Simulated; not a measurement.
# Y2Co4, PBE: a self-consistent calculation at fixed positions

Program: an electronic-structure code (development build), plane waves with its own PAW datasets. The cell is strained, with displaced atoms. It was generated, and needn't be a real material.

## Input

Lengths are in Å, energies in eV and positions fractional. Keys for the starting density, mixing and convergence are left out.

```yaml
crystal:
  lattice:
    - [0.043016, 3.629176, 3.630468]
    - [3.643246, 0.008252, 3.665231]
    - [3.662687, 3.683381, -0.011189]
  atoms:
    - { symbol: "Y", position: [0.993464, 0.985418, 0.998378] }
    - { symbol: "Y", position: [0.25111, 0.240359, 0.250461] }
    - { symbol: Co, position: [0.625825, 0.62781, 0.626446] }
    - { symbol: Co, position: [0.128299, 0.615353, 0.631297] }
    - { symbol: Co, position: [0.642237, 0.634198, 0.118025] }
    - { symbol: Co, position: [0.624266, 0.11553, 0.631731] }
kpoints:
  mp_grid: { grid: [4, 4, 4], shift: [0.5, 0.0, 0.5] }
magnetization:
  spin_polarized: false
scf:
  occupations: { method: fermi_dirac }
  lower_state_search: "off"
hamiltonian:
  pseudopotentials: { kind: paw }
  xc: pbe
basis:
  ecutwfc: 420
```

## Result

- Free energy: -28202.7537 eV per cell, -4700.4590 eV per atom (its zero depends on the PAW datasets)
- Energy extrapolated to zero smearing: -28202.5970 eV per cell
- Valence electrons: 90
- k-points at the start of the run: 32
- Spin: not polarised

Electrons near each atom are the smooth valence density's integral over a sphere (radii in Å: Y 1.40, Co 1.39). The spheres may overlap, only waves up to 11 Å⁻¹ are summed, and the values aren't ionic charges.

| Atom | Electrons |
|---|---|
| Y 1 | 9.06 |
| Y 2 | 9.05 |
| Co 3 | 16.68 |
| Co 4 | 16.69 |
| Co 5 | 16.68 |
| Co 6 | 16.68 |

Long-wave Fourier components of the smooth valence density, as its integral over the cell times exp(-iG·r), in electrons:

| h k l | d, Å | Re | Im |
|---|---|---|---|
| 0 0 1 | 4.242 | -11.9 | 14.7 |
| 1 1 1 | 4.225 | -14.3 | -11.4 |
| 0 1 0 | 4.212 | -12.0 | 14.7 |
| 1 0 0 | 4.159 | -12.3 | 14.4 |
| 1 1 0 | 3.653 | -4.09 | 0.66 |
| 1 0 1 | 3.651 | 1.01 | 0.35 |
| 0 1 1 | 3.631 | -0.14 | 0.29 |
| 0 1 -1 | 2.599 | 8.71 | 1.69 |
| 1 1 2 | 2.597 | 8.64 | 1.57 |
| 1 2 1 | 2.584 | 8.31 | -0.25 |
| 1 0 -1 | 2.567 | 8.65 | 2.24 |
| 2 1 1 | 2.566 | 8.14 | -0.70 |
| 1 -1 0 | 2.553 | 8.48 | 0.63 |
| 1 0 2 | 2.218 | 18.4 | 18.2 |

This state isn't known to be the ground state.
